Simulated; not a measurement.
# Tm2SO2, r2SCAN: a self-consistent calculation at fixed positions

Program: an electronic-structure code (development build), plane waves with its own PAW datasets. The cell matches entry 4124661 of the Crystallography Open Database, at 1.015 times its volume per atom.

## Input

Lengths are in Å, energies in eV and positions fractional. Keys for the starting density, mixing and convergence are left out.

```yaml
crystal:
  lattice:
    - [3.76556609, 0.0, 0.0]
    - [-1.88278305, 3.26107872, 0.0]
    - [0.0, 0.0, 6.57039528]
  atoms:
    - { symbol: Tm, position: [0.3333, 0.6667, 0.29], spin: 2.0 }
    - { symbol: Tm, position: [0.6667, 0.3333, 0.71], spin: -2.0 }
    - { symbol: S, position: [0.0, 0.0, 0.0] }
    - { symbol: O, position: [0.3333, 0.6667, 0.64] }
    - { symbol: O, position: [0.6667, 0.3333, 0.36] }
kpoints:
  mp_grid: { grid: [6, 6, 3], shift: [0.0, 0.0, 0.5] }
magnetization:
  spin_polarized: true
scf:
  occupations: { method: cold, width: 0.0343 }
hamiltonian:
  pseudopotentials: { kind: paw }
  xc: r2scan
basis:
  ecutwfc: 500
```

## Result

- Free energy: -27899.9730 eV per cell, -5579.9946 eV per atom (its zero depends on the PAW datasets)
- Energy extrapolated to zero smearing: -27899.9730 eV per cell
- Valence electrons: 64
- k-points at the start of the run: 34
- Spin: collinear
- Total spin moment of the cell: about 0.0 μB

Electrons near each atom are the smooth valence density's integral over a sphere (radii in Å: Tm 1.40, S 1.32, O 0.95). The spheres may overlap, only waves up to 11 Å⁻¹ are summed, and the values aren't ionic charges. The spin moments are the program's own, from other spheres that don't overlap.

| Atom | Electrons | Spin moment, μB |
|---|---|---|
| Tm 1 | 20.83 | 1.93 |
| Tm 2 | 20.83 | -1.93 |
| S 3 | 5.43 | 0.00 |
| O 4 | 5.78 | 0.00 |
| O 5 | 5.78 | 0.00 |

Long-wave Fourier components of the smooth valence density, as its integral over the cell times exp(-iG·r), in electrons:

| h k l | d, Å | Re | Im |
|---|---|---|---|
| 0 0 1 | 6.570 | -12.3 | 0.00 |
| 0 0 2 | 3.285 | -27.4 | 0.00 |
| 1 0 0 | 3.261 | -18.1 | 0.00 |
| 0 1 0 | 3.261 | -18.1 | 0.00 |
| 1 -1 0 | 3.261 | -18.2 | 0.00 |
| 0 1 1 | 2.921 | 29.1 | 0.00 |
| 0 1 -1 | 2.921 | -10.4 | 0.00 |
| 1 0 1 | 2.921 | -10.4 | 0.00 |
| 1 0 -1 | 2.921 | 29.1 | 0.00 |
| 1 -1 1 | 2.921 | 29.1 | 0.00 |
| 1 -1 -1 | 2.921 | -10.4 | 0.00 |
| 0 1 2 | 2.314 | 8.84 | 0.00 |
| 0 1 -2 | 2.314 | 18.2 | 0.00 |
| 1 0 2 | 2.314 | 18.2 | 0.00 |

This state isn't known to be the ground state. An open f shell has many self-consistent states, and a run often ends in a higher one.
